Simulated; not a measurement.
# Se2Cd2, a composed functional: a self-consistent calculation at fixed positions

Program: an electronic-structure code (development build), plane waves with its own PAW datasets. The cell is a known structure type with other elements put in, at an estimated volume. It was generated, and needn't be a real material.

## Input

Lengths are in Å, energies in eV and positions fractional. Keys for the starting density, mixing and convergence are left out.

```yaml
crystal:
  lattice:
    - [2.362526, 4.092013, 0.0]
    - [-2.362526, 4.092013, 0.0]
    - [0.0, 0.0, 7.617289]
  atoms:
    - { symbol: Se, position: [0.3333, 0.3334, 0.382] }
    - { symbol: Se, position: [0.6666, 0.6667, 0.882] }
    - { symbol: Cd, position: [0.3333, 0.3334, 0.0] }
    - { symbol: Cd, position: [0.6666, 0.6667, 0.5] }
kpoints:
  mp_grid: { grid: [3, 3, 1], shift: [0, 0, 0] }
magnetization:
  spin_polarized: false
scf:
  occupations: { method: methfessel_paxton, width: 0.0779 }
hamiltonian:
  pseudopotentials: { kind: paw }
  xc:
    exchange: pbe
    correlation: pbe
    exx: { coeff: 0.178, omega: 0.326 }
basis:
  ecutwfc: 420
```

## Result

The hybrid ran on the mesh above. Its free energy and density were then corrected to a 5×5×3 mesh, by adding the change that a PBE run showed between the two meshes.

- Free energy: -27456.3182 eV per cell, -6864.0796 eV per atom (its zero depends on the PAW datasets)
- Valence electrons: 72
- k-points at the start of the run: 4
- Spin: not polarised

Electrons near each atom are the smooth valence density's integral over a sphere (radii in Å: Se 1.40, Cd 1.40). The spheres may overlap, only waves up to 11 Å⁻¹ are summed, and the values aren't ionic charges.

| Atom | Electrons |
|---|---|
| Se 1 | 14.88 |
| Se 2 | 14.88 |
| Cd 3 | 18.47 |
| Cd 4 | 18.47 |

Long-wave Fourier components of the smooth valence density, as its integral over the cell times exp(-iG·r), in electrons:

| h k l | d, Å | Re | Im |
|---|---|---|---|
| 0 1 0 | 4.092 | -28.7 | 0.01 |
| 1 0 0 | 4.092 | -28.7 | -0.01 |
| 1 1 0 | 4.092 | -28.6 | 0.00 |
| 0 0 2 | 3.809 | 32.8 | 24.8 |
| 0 1 1 | 3.605 | -14.2 | -10.3 |
| 0 1 -1 | 3.605 | 14.2 | -10.3 |
| 1 0 1 | 3.605 | -14.2 | -10.3 |
| 1 0 -1 | 3.605 | 14.2 | -10.3 |
| 1 1 1 | 3.605 | 14.2 | 10.3 |
| 1 1 -1 | 3.605 | -14.2 | 10.3 |
| 0 1 2 | 2.788 | -13.7 | -10.3 |
| 0 1 -2 | 2.788 | -13.7 | 10.3 |
| 1 0 2 | 2.788 | -13.7 | -10.3 |
| 1 0 -2 | 2.788 | -13.7 | 10.3 |

This state isn't known to be the ground state.
